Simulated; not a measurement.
# Ti8Gd4Li4, PBEsol: a self-consistent calculation at fixed positions

Program: an electronic-structure code (development build), plane waves with its own PAW datasets. The cell is a known structure type with other elements put in, at an estimated volume. It was generated, and needn't be a real material.

## Input

Lengths are in Å, energies in eV and positions fractional. Keys for the starting density, mixing and convergence are left out.

```yaml
crystal:
  lattice:
    - [7.801218, 0.0, 0.0]
    - [0.0, 3.839009, 0.0]
    - [0.0, 0.0, 10.638587]
  atoms:
    - { symbol: Ti, position: [0.22444, 0.25, 0.06658] }
    - { symbol: Ti, position: [0.27556, 0.75, 0.56658] }
    - { symbol: Ti, position: [0.72444, 0.25, 0.43342] }
    - { symbol: Ti, position: [0.77556, 0.75, 0.93342] }
    - { symbol: Ti, position: [0.16592, 0.25, 0.67761] }
    - { symbol: Ti, position: [0.33408, 0.75, 0.17761] }
    - { symbol: Ti, position: [0.66592, 0.25, 0.82239] }
    - { symbol: Ti, position: [0.83408, 0.75, 0.32239] }
    - { symbol: Gd, position: [0.13576, 0.25, 0.36577] }
    - { symbol: Gd, position: [0.36424, 0.75, 0.86577] }
    - { symbol: Gd, position: [0.63576, 0.25, 0.13423] }
    - { symbol: Gd, position: [0.86424, 0.75, 0.63423] }
    - { symbol: Li, position: [0.4973, 0.25, 0.613] }
    - { symbol: Li, position: [0.0027, 0.75, 0.113] }
    - { symbol: Li, position: [0.9973, 0.25, 0.887] }
    - { symbol: Li, position: [0.5027, 0.75, 0.387] }
kpoints:
  mp_grid: { grid: [3, 5, 2], shift: [0.0, 0.0, 0.5] }
magnetization:
  spin_polarized: false
scf:
  occupations: { method: fermi_dirac }
  lower_state_search: "off"
hamiltonian:
  pseudopotentials: { kind: paw }
  xc: pbesol
basis:
  ecutwfc: 420
```

## Result

- Free energy: -57477.9907 eV per cell, -3592.3744 eV per atom (its zero depends on the PAW datasets)
- Energy extrapolated to zero smearing: -57476.2711 eV per cell
- Valence electrons: 180
- k-points at the start of the run: 6
- Spin: not polarised

Electrons near each atom are the smooth valence density's integral over a sphere (radii in Å: Ti 1.40, Gd 1.40, Li 1.40). The spheres may overlap, only waves up to 11 Å⁻¹ are summed, and the values aren't ionic charges.

| Atom | Electrons |
|---|---|
| Ti 1 | 11.06 |
| Ti 2 | 11.06 |
| Ti 3 | 11.06 |
| Ti 4 | 11.06 |
| Ti 5 | 11.06 |
| Ti 6 | 11.06 |
| Ti 7 | 11.06 |
| Ti 8 | 11.06 |
| Gd 9 | 15.92 |
| Gd 10 | 15.92 |
| Gd 11 | 15.92 |
| Gd 12 | 15.92 |
| Li 13 | 3.01 |
| Li 14 | 3.01 |
| Li 15 | 3.01 |
| Li 16 | 3.01 |

Long-wave Fourier components of the smooth valence density, as its integral over the cell times exp(-iG·r), in electrons:

| h k l | d, Å | Re | Im |
|---|---|---|---|
| 1 0 1 | 6.291 | -22.6 | 0.00 |
| 1 0 -1 | 6.291 | -22.6 | 0.00 |
| 0 0 2 | 5.319 | -3.07 | 0.00 |
| 1 0 2 | 4.395 | -12.3 | 0.00 |
| 1 0 -2 | 4.395 | 12.3 | 0.00 |
| 2 0 0 | 3.901 | -48.6 | 0.00 |
| 2 0 1 | 3.662 | -14.4 | 0.00 |
| 2 0 -1 | 3.662 | 14.4 | 0.00 |
| 0 1 1 | 3.611 | -14.5 | 0.00 |
| 0 1 -1 | 3.611 | 14.5 | 0.00 |
| 1 1 1 | 3.277 | 6.66 | 0.00 |
| 1 1 -1 | 3.277 | 6.66 | 0.00 |
| 1 -1 1 | 3.277 | -6.66 | 0.00 |
| 1 -1 -1 | 3.277 | -6.66 | 0.00 |

This state isn't known to be the ground state.
